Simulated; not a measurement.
# Sb4Si2Zr3, a composed functional: a self-consistent calculation at fixed positions

Program: an electronic-structure code (development build), plane waves with its own PAW datasets. The cell is a known structure type with other elements put in, then strained and with its atoms displaced. It was generated, and needn't be a real material.

## Input

Lengths are in Å, energies in eV and positions fractional. Keys for the starting density, mixing and convergence are left out.

```yaml
crystal:
  lattice:
    - [3.600029, 6.248624, -0.005951]
    - [-3.704694, 6.309053, -0.01285]
    - [0.004309, -0.00678, 4.472063]
  atoms:
    - { symbol: Sb, position: [0.009544, 0.978053, 0.478978] }
    - { symbol: Sb, position: [0.225833, 0.776846, 0.996141] }
    - { symbol: Sb, position: [0.741096, 0.999197, 0.962245] }
    - { symbol: Sb, position: [0.002279, 0.263242, 0.980057] }
    - { symbol: Si, position: [0.311853, 0.349682, 0.968348] }
    - { symbol: Si, position: [0.651484, 0.690049, 0.994223] }
    - { symbol: Zr, position: [0.584538, 0.398617, 0.501747] }
    - { symbol: Zr, position: [0.394157, 0.011741, 0.543326] }
    - { symbol: Zr, position: [0.006506, 0.586801, 0.481965] }
kpoints:
  mp_grid: { grid: [3, 3, 4], shift: [0.0, 0.5, 0.0] }
magnetization:
  spin_polarized: false
scf:
  occupations: { method: fermi_dirac }
  lower_state_search: "off"
hamiltonian:
  pseudopotentials: { kind: paw }
  xc:
    exchange: { pbe: { weight: 1.0, kappa: 0.562, mu: 0.1013 } }
    correlation: pbesol
basis:
  ecutwfc: 420
```

## Result

- Free energy: -39110.9903 eV per cell, -4345.6656 eV per atom (its zero depends on the PAW datasets)
- Energy extrapolated to zero smearing: -39110.8549 eV per cell
- Valence electrons: 104
- k-points at the start of the run: 19
- Spin: not polarised

Electrons near each atom are the smooth valence density's integral over a sphere (radii in Å: Sb 1.40, Si 1.40, Zr 1.40). The spheres may overlap, only waves up to 11 Å⁻¹ are summed, and the values aren't ionic charges.

| Atom | Electrons |
|---|---|
| Sb 1 | 13.48 |
| Sb 2 | 13.28 |
| Sb 3 | 13.22 |
| Sb 4 | 13.21 |
| Si 5 | 3.25 |
| Si 6 | 3.16 |
| Zr 7 | 9.79 |
| Zr 8 | 9.91 |
| Zr 9 | 9.89 |

Long-wave Fourier components of the smooth valence density, as its integral over the cell times exp(-iG·r), in electrons:

| h k l | d, Å | Re | Im |
|---|---|---|---|
| 0 1 0 | 6.360 | 17.6 | 0.56 |
| 1 1 0 | 6.278 | 14.0 | 1.89 |
| 1 0 0 | 6.268 | 17.9 | -2.69 |
| 0 0 1 | 4.472 | 2.21 | 4.88 |
| 0 1 -1 | 3.664 | 2.05 | -3.50 |
| 1 2 0 | 3.658 | -3.95 | 8.96 |
| 0 1 1 | 3.653 | 6.16 | 3.28 |
| 1 -1 0 | 3.652 | -6.42 | 1.17 |
| 1 1 -1 | 3.648 | 0.95 | 0.43 |
| 1 0 1 | 3.641 | 3.02 | -1.72 |
| 1 0 -1 | 3.640 | 4.64 | 3.87 |
| 1 1 1 | 3.637 | 1.55 | -4.50 |
| 2 1 0 | 3.606 | -6.39 | -7.00 |
| 0 2 0 | 3.180 | 9.85 | 7.10 |

This state isn't known to be the ground state.
